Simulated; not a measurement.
# In8Eu2, PBE: a self-consistent calculation at fixed positions

Program: an electronic-structure code (development build), plane waves with its own PAW datasets. The cell is strained, with displaced atoms. It was generated, and needn't be a real material.

## Input

Lengths are in Å, energies in eV and positions fractional. Keys for the starting density, mixing and convergence are left out.

```yaml
crystal:
  lattice:
    - [-0.008819, 5.045562, -0.01286]
    - [6.127996, -2.533096, 0.044307]
    - [-1.974912, 2.548633, -9.376797]
  atoms:
    - { symbol: In, position: [0.17025, 0.955012, 0.651556] }
    - { symbol: In, position: [0.835287, 0.036607, 0.347074] }
    - { symbol: In, position: [0.395342, 0.257187, 0.418876] }
    - { symbol: In, position: [0.580985, 0.735767, 0.581125] }
    - { symbol: In, position: [0.426916, 0.769843, 0.904351] }
    - { symbol: In, position: [0.570327, 0.223931, 0.104324] }
    - { symbol: Eu, position: [0.177311, 0.625668, 0.29302] }
    - { symbol: Eu, position: [0.828499, 0.377024, 0.718132] }
    - { symbol: In, position: [0.155622, 0.253126, 0.950846] }
    - { symbol: In, position: [0.853658, 0.744413, 0.053546] }
kpoints:
  mp_grid: { grid: [4, 3, 2], shift: [0.5, 0.5, 0.0] }
magnetization:
  spin_polarized: false
scf:
  occupations: { method: fermi_dirac }
  lower_state_search: "off"
hamiltonian:
  pseudopotentials: { kind: paw }
  xc: pbe
basis:
  ecutwfc: 420
```

## Result

- Free energy: -62304.6970 eV per cell, -6230.4697 eV per atom (its zero depends on the PAW datasets)
- Energy extrapolated to zero smearing: -62303.7542 eV per cell
- Valence electrons: 138
- k-points at the start of the run: 12
- Spin: not polarised

Electrons near each atom are the smooth valence density's integral over a sphere (radii in Å: In 1.40, Eu 1.40). The spheres may overlap, only waves up to 11 Å⁻¹ are summed, and the values aren't ionic charges.

| Atom | Electrons |
|---|---|
| In 1 | 11.46 |
| In 2 | 11.47 |
| In 3 | 11.49 |
| In 4 | 11.48 |
| In 5 | 11.44 |
| In 6 | 11.44 |
| Eu 7 | 14.67 |
| Eu 8 | 14.67 |
| In 9 | 11.44 |
| In 10 | 11.45 |

Long-wave Fourier components of the smooth valence density, as its integral over the cell times exp(-iG·r), in electrons:

| h k l | d, Å | Re | Im |
|---|---|---|---|
| 0 0 1 | 9.358 | 0.13 | -0.66 |
| 0 1 0 | 5.985 | 2.32 | 0.77 |
| 0 1 -1 | 5.610 | -2.50 | 0.26 |
| 0 0 2 | 4.679 | 3.26 | 0.78 |
| 0 1 1 | 4.617 | -5.74 | -1.58 |
| 1 -1 1 | 4.611 | 0.23 | -1.92 |
| 1 0 0 | 4.593 | -1.49 | -2.14 |
| 1 0 1 | 4.429 | -0.24 | 1.37 |
| 1 -1 0 | 4.426 | -2.12 | 0.18 |
| 0 1 -2 | 4.136 | 2.31 | 1.83 |
| 1 -1 2 | 3.896 | 3.74 | 1.10 |
| 1 0 -1 | 3.873 | 4.98 | 1.32 |
| 1 0 2 | 3.595 | 2.25 | -0.85 |
| 1 -1 -1 | 3.584 | -3.50 | 0.23 |

This state isn't known to be the ground state.
